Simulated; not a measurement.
# Be2Pd, r2SCAN: a self-consistent calculation at fixed positions

Program: an electronic-structure code (development build), plane waves with its own PAW datasets. The cell is a crystal's, with a point defect. It was generated, and needn't be a real material.

## Input

Lengths are in Å, energies in eV and positions fractional. Keys for the starting density, mixing and convergence are left out.

```yaml
crystal:
  lattice:
    - [2.804672, -0.001817, -2.831811]
    - [-0.0061, 2.770328, -0.004282]
    - [2.761525, -0.010382, 2.788664]
  atoms:
    - { symbol: Be, position: [0.995196, 0.991531, 0.002669] }
    - { symbol: Be, position: [0.490965, 0.003512, 0.497249] }
    - { symbol: Pd, position: [0.526847, 0.472818, 0.017897] }
kpoints:
  mp_grid: { grid: [5, 6, 5], shift: [0.0, 0.0, 0.0] }
magnetization:
  spin_polarized: false
scf:
  occupations: { method: gaussian, width: 0.0684 }
  lower_state_search: "off"
hamiltonian:
  pseudopotentials: { kind: paw }
  xc: r2scan
basis:
  ecutwfc: 500
```

## Result

- Free energy: -7172.4420 eV per cell, -2390.8140 eV per atom (its zero depends on the PAW datasets)
- Energy extrapolated to zero smearing: -7172.4407 eV per cell
- Valence electrons: 22
- k-points at the start of the run: 76
- Spin: not polarised

Electrons near each atom are the smooth valence density's integral over a sphere (radii in Å: Be 1.31, Pd 1.40). The spheres may overlap, only waves up to 11 Å⁻¹ are summed, and the values aren't ionic charges.

| Atom | Electrons |
|---|---|
| Be 1 | 1.74 |
| Be 2 | 1.77 |
| Pd 3 | 17.55 |

Long-wave Fourier components of the smooth valence density, as its integral over the cell times exp(-iG·r), in electrons:

| h k l | d, Å | Re | Im |
|---|---|---|---|
| 1 0 0 | 3.986 | -13.8 | 2.35 |
| 0 0 1 | 3.924 | 13.8 | -1.60 |
| 1 0 -1 | 2.810 | -10.1 | 0.65 |
| 1 0 1 | 2.783 | -9.65 | 3.08 |
| 0 1 0 | 2.770 | -10.1 | -1.88 |
| 1 -1 0 | 2.276 | 8.15 | -2.92 |
| 1 1 0 | 2.274 | 8.65 | 0.05 |
| 0 1 -1 | 2.269 | -8.28 | -2.42 |
| 0 1 1 | 2.258 | -8.56 | -0.52 |
| 2 0 0 | 1.993 | 6.88 | -2.37 |
| 1 1 -1 | 1.976 | 7.16 | 0.82 |
| 1 -1 -1 | 1.970 | 6.99 | -1.61 |
| 1 -1 1 | 1.968 | 6.44 | -3.12 |
| 0 0 2 | 1.962 | 6.93 | -1.57 |

This state isn't known to be the ground state.
